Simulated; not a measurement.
# Cs2VCl6Na, a composed functional: a self-consistent calculation at fixed positions

Program: an electronic-structure code (development build), plane waves with its own PAW datasets. The cell is a known structure type with other elements put in, at an estimated volume. It was generated, and needn't be a real material.

## Input

Lengths are in Å, energies in eV and positions fractional. Keys for the starting density, mixing and convergence are left out.

```yaml
crystal:
  lattice:
    - [0.0, 5.241915, 5.241915]
    - [5.241915, 0.0, 5.241915]
    - [5.241915, 5.241915, 0.0]
  atoms:
    - { symbol: Cs, position: [0.75, 0.75, 0.75] }
    - { symbol: Cs, position: [0.25, 0.25, 0.25] }
    - { symbol: V, position: [0.5, 0.5, 0.5] }
    - { symbol: Cl, position: [0.26496, 0.73504, 0.73504] }
    - { symbol: Cl, position: [0.73504, 0.26496, 0.73504] }
    - { symbol: Cl, position: [0.73504, 0.26496, 0.26496] }
    - { symbol: Cl, position: [0.26496, 0.73504, 0.26496] }
    - { symbol: Cl, position: [0.73504, 0.73504, 0.26496] }
    - { symbol: Cl, position: [0.26496, 0.26496, 0.73504] }
    - { symbol: Na, position: [0.0, 0.0, 0.0] }
kpoints:
  mp_grid: { grid: [3, 3, 3], shift: [0.0, 0.0, 0.0] }
magnetization:
  spin_polarized: false
scf:
  occupations: { method: fermi_dirac }
  lower_state_search: "off"
hamiltonian:
  pseudopotentials: { kind: paw }
  xc: { exchange: { slater: 0.61, rpbe: 0.39 }, correlation: vwn5 }
basis:
  ecutwfc: 420
```

## Result

- Free energy: -21985.3514 eV per cell, -2198.5351 eV per atom (its zero depends on the PAW datasets)
- Energy extrapolated to zero smearing: -21985.1680 eV per cell
- Valence electrons: 82
- k-points at the start of the run: 4
- Spin: not polarised

Electrons near each atom are the smooth valence density's integral over a sphere (radii in Å: Cs 1.40, V 1.40, Cl 1.28, Na 1.40). The spheres may overlap, only waves up to 11 Å⁻¹ are summed, and the values aren't ionic charges.

| Atom | Electrons |
|---|---|
| Cs 1 | 6.68 |
| Cs 2 | 6.68 |
| V 3 | 11.88 |
| Cl 4 | 6.21 |
| Cl 5 | 6.21 |
| Cl 6 | 6.21 |
| Cl 7 | 6.21 |
| Cl 8 | 6.21 |
| Cl 9 | 6.21 |
| Na 10 | 8.25 |

Long-wave Fourier components of the smooth valence density, as its integral over the cell times exp(-iG·r), in electrons:

| h k l | d, Å | Re | Im |
|---|---|---|---|
| 0 1 0 | 6.053 | -6.59 | 0.00 |
| 1 0 0 | 6.053 | -6.59 | 0.00 |
| 1 1 1 | 6.053 | -6.59 | 0.00 |
| 0 0 1 | 6.053 | -6.59 | 0.00 |
| 0 1 1 | 5.242 | 18.1 | 0.00 |
| 1 0 1 | 5.242 | 18.1 | 0.00 |
| 1 1 0 | 5.242 | 18.1 | 0.00 |
| 1 -1 0 | 3.707 | 16.2 | 0.00 |
| 1 2 1 | 3.707 | 16.2 | 0.00 |
| 2 1 1 | 3.707 | 16.2 | 0.00 |
| 0 1 -1 | 3.707 | 16.2 | 0.00 |
| 1 0 -1 | 3.707 | 16.2 | 0.00 |
| 1 1 2 | 3.707 | 16.2 | 0.00 |
| 0 2 1 | 3.161 | -1.04 | 0.00 |

This state isn't known to be the ground state.
